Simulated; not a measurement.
# Yb4Mg2S8, PBE: a self-consistent calculation at fixed positions

Program: an electronic-structure code (development build), plane waves with its own PAW datasets. The cell is strained, with displaced atoms. It was generated, and needn't be a real material.

## Input

Lengths are in Å, energies in eV and positions fractional. Keys for the starting density, mixing and convergence are left out.

```yaml
crystal:
  lattice:
    - [0.141914, 5.479401, 5.672654]
    - [5.646523, 0.093279, 5.721289]
    - [5.623514, 5.505027, 0.116288]
  atoms:
    - { symbol: Yb, position: [0.679561, 0.61472, 0.590793] }
    - { symbol: Yb, position: [0.16946, 0.603149, 0.64865] }
    - { symbol: Yb, position: [0.672431, 0.613049, 0.134884] }
    - { symbol: Yb, position: [0.619686, 0.109011, 0.635322] }
    - { symbol: Mg, position: [0.025048, 0.000584, 0.93676] }
    - { symbol: Mg, position: [0.268302, 0.202976, 0.264582] }
    - { symbol: S, position: [0.409732, 0.334371, 0.390108] }
    - { symbol: S, position: [0.369087, 0.890095, 0.895888] }
    - { symbol: S, position: [0.394232, 0.357241, 0.85087] }
    - { symbol: S, position: [0.872685, 0.396301, 0.865516] }
    - { symbol: S, position: [0.867654, 0.365644, 0.371944] }
    - { symbol: S, position: [0.884162, 0.884805, 0.837094] }
    - { symbol: S, position: [0.347744, 0.877463, 0.435558] }
    - { symbol: S, position: [0.892129, 0.84514, 0.412235] }
kpoints:
  mp_grid: { grid: [3, 3, 3], shift: [0.0, 0.0, 0.5] }
magnetization:
  spin_polarized: false
scf:
  occupations: { method: fermi_dirac }
  lower_state_search: "off"
hamiltonian:
  pseudopotentials: { kind: paw }
  xc: pbe
basis:
  ecutwfc: 420
```

## Result

- Free energy: -66263.2953 eV per cell, -4733.0925 eV per atom (its zero depends on the PAW datasets)
- Energy extrapolated to zero smearing: -66262.8941 eV per cell
- Valence electrons: 164
- k-points at the start of the run: 14
- Spin: not polarised

Electrons near each atom are the smooth valence density's integral over a sphere (radii in Å: Yb 1.40, Mg 1.40, S 1.32). The spheres may overlap, only waves up to 11 Å⁻¹ are summed, and the values aren't ionic charges.

| Atom | Electrons |
|---|---|
| Yb 1 | 22.05 |
| Yb 2 | 22.17 |
| Yb 3 | 22.05 |
| Yb 4 | 22.17 |
| Mg 5 | 9.06 |
| Mg 6 | 9.15 |
| S 7 | 5.32 |
| S 8 | 5.34 |
| S 9 | 5.49 |
| S 10 | 5.37 |
| S 11 | 5.52 |
| S 12 | 5.48 |
| S 13 | 5.49 |
| S 14 | 5.33 |

Long-wave Fourier components of the smooth valence density, as its integral over the cell times exp(-iG·r), in electrons:

| h k l | d, Å | Re | Im |
|---|---|---|---|
| 1 1 1 | 6.540 | -30.2 | -14.1 |
| 0 1 0 | 6.394 | -20.4 | 18.2 |
| 0 0 1 | 6.364 | -26.9 | 27.4 |
| 1 0 0 | 6.323 | -16.8 | 24.2 |
| 1 1 0 | 5.637 | -9.73 | -1.96 |
| 0 1 1 | 5.561 | 1.89 | 2.61 |
| 1 0 1 | 5.444 | 12.3 | 0.59 |
| 1 2 1 | 4.018 | 14.3 | -3.81 |
| 2 1 1 | 3.939 | 16.9 | 8.96 |
| 1 1 2 | 3.933 | 13.5 | -3.04 |
| 1 0 -1 | 3.902 | 11.6 | -5.49 |
| 0 1 -1 | 3.893 | 14.0 | -4.82 |
| 1 -1 0 | 3.850 | 12.9 | -15.1 |
| 2 2 1 | 3.430 | 32.1 | -30.9 |

This state isn't known to be the ground state.
